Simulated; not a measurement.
# Ni2O6La2, LDA +U: a self-consistent calculation at fixed positions

Program: an electronic-structure code (development build), plane waves with its own PAW datasets. The cell is a known structure type with other elements put in, at an estimated volume. It was generated, and needn't be a real material.

## Input

Lengths are in Å, energies in eV and positions fractional. Keys for the starting density, mixing and convergence are left out.

```yaml
crystal:
  lattice:
    - [0.0, 3.83687078, 3.83687078]
    - [3.83687078, 0.0, 3.83687078]
    - [3.83687078, 3.83687078, 0.0]
  atoms:
    - { symbol: Ni, position: [0.0, 0.0, 0.0], spin: 3.0 }
    - { symbol: Ni, position: [0.5, 0.5, 0.5], spin: 3.0 }
    - { symbol: O, position: [0.75, 0.25, 0.25] }
    - { symbol: O, position: [0.25, 0.75, 0.75] }
    - { symbol: O, position: [0.25, 0.75, 0.25] }
    - { symbol: O, position: [0.75, 0.25, 0.75] }
    - { symbol: O, position: [0.25, 0.25, 0.75] }
    - { symbol: O, position: [0.75, 0.75, 0.25] }
    - { symbol: La, position: [0.25, 0.25, 0.25] }
    - { symbol: La, position: [0.75, 0.75, 0.75] }
kpoints:
  mp_grid: { grid: [4, 4, 4], shift: [0.0, 0.0, 0.0] }
magnetization:
  spin_polarized: true
scf:
  occupations: { method: gaussian, width: 0.0398 }
hamiltonian:
  pseudopotentials: { kind: paw }
  xc: lda
  hubbard:
    projectors: all-electron-ortho-atomic
    sites: [{ species: Ni, l: d, u_eff: 6.53 }]
basis:
  ecutwfc: 420
```

## Result

- Free energy: -27032.4071 eV per cell, -2703.2407 eV per atom (its zero depends on the PAW datasets)
- Energy extrapolated to zero smearing: -27032.4043 eV per cell
- Valence electrons: 94
- k-points at the start of the run: 8
- Spin: collinear
- Total spin moment of the cell: about 2.0 μB

Electrons near each atom are the smooth valence density's integral over a sphere (radii in Å: Ni 1.38, O 0.95, La 1.40). The spheres may overlap, only waves up to 11 Å⁻¹ are summed, and the values aren't ionic charges. The spin moments are the program's own, from other spheres that don't overlap.

| Atom | Electrons | Spin moment, μB |
|---|---|---|
| Ni 1 | 18.75 | 1.23 |
| Ni 2 | 18.75 | 1.23 |
| O 3 | 5.66 | -0.09 |
| O 4 | 5.66 | -0.09 |
| O 5 | 5.66 | -0.09 |
| O 6 | 5.66 | -0.09 |
| O 7 | 5.66 | -0.09 |
| O 8 | 5.66 | -0.09 |
| La 9 | 8.06 | 0.01 |
| La 10 | 8.06 | 0.01 |

Long-wave Fourier components of the smooth valence density, as its integral over the cell times exp(-iG·r), in electrons:

| h k l | d, Å | Re | Im |
|---|---|---|---|
| 0 1 1 | 3.837 | 28.3 | 0.00 |
| 1 0 1 | 3.837 | 28.3 | 0.00 |
| 1 1 0 | 3.837 | 28.3 | 0.00 |
| 0 1 -1 | 2.713 | 23.8 | 0.00 |
| 1 0 -1 | 2.713 | 23.8 | 0.00 |
| 1 2 1 | 2.713 | 23.8 | 0.00 |
| 1 -1 0 | 2.713 | 23.8 | 0.00 |
| 2 1 1 | 2.713 | 23.8 | 0.00 |
| 1 1 2 | 2.713 | 23.8 | 0.00 |
| 0 2 0 | 2.215 | -2.03 | 0.00 |
| 2 0 0 | 2.215 | -2.03 | 0.00 |
| 0 0 2 | 2.215 | -2.03 | 0.00 |
| 2 2 2 | 2.215 | -2.03 | 0.00 |
| 0 2 2 | 1.918 | 39.3 | 0.00 |

This state isn't known to be the ground state.
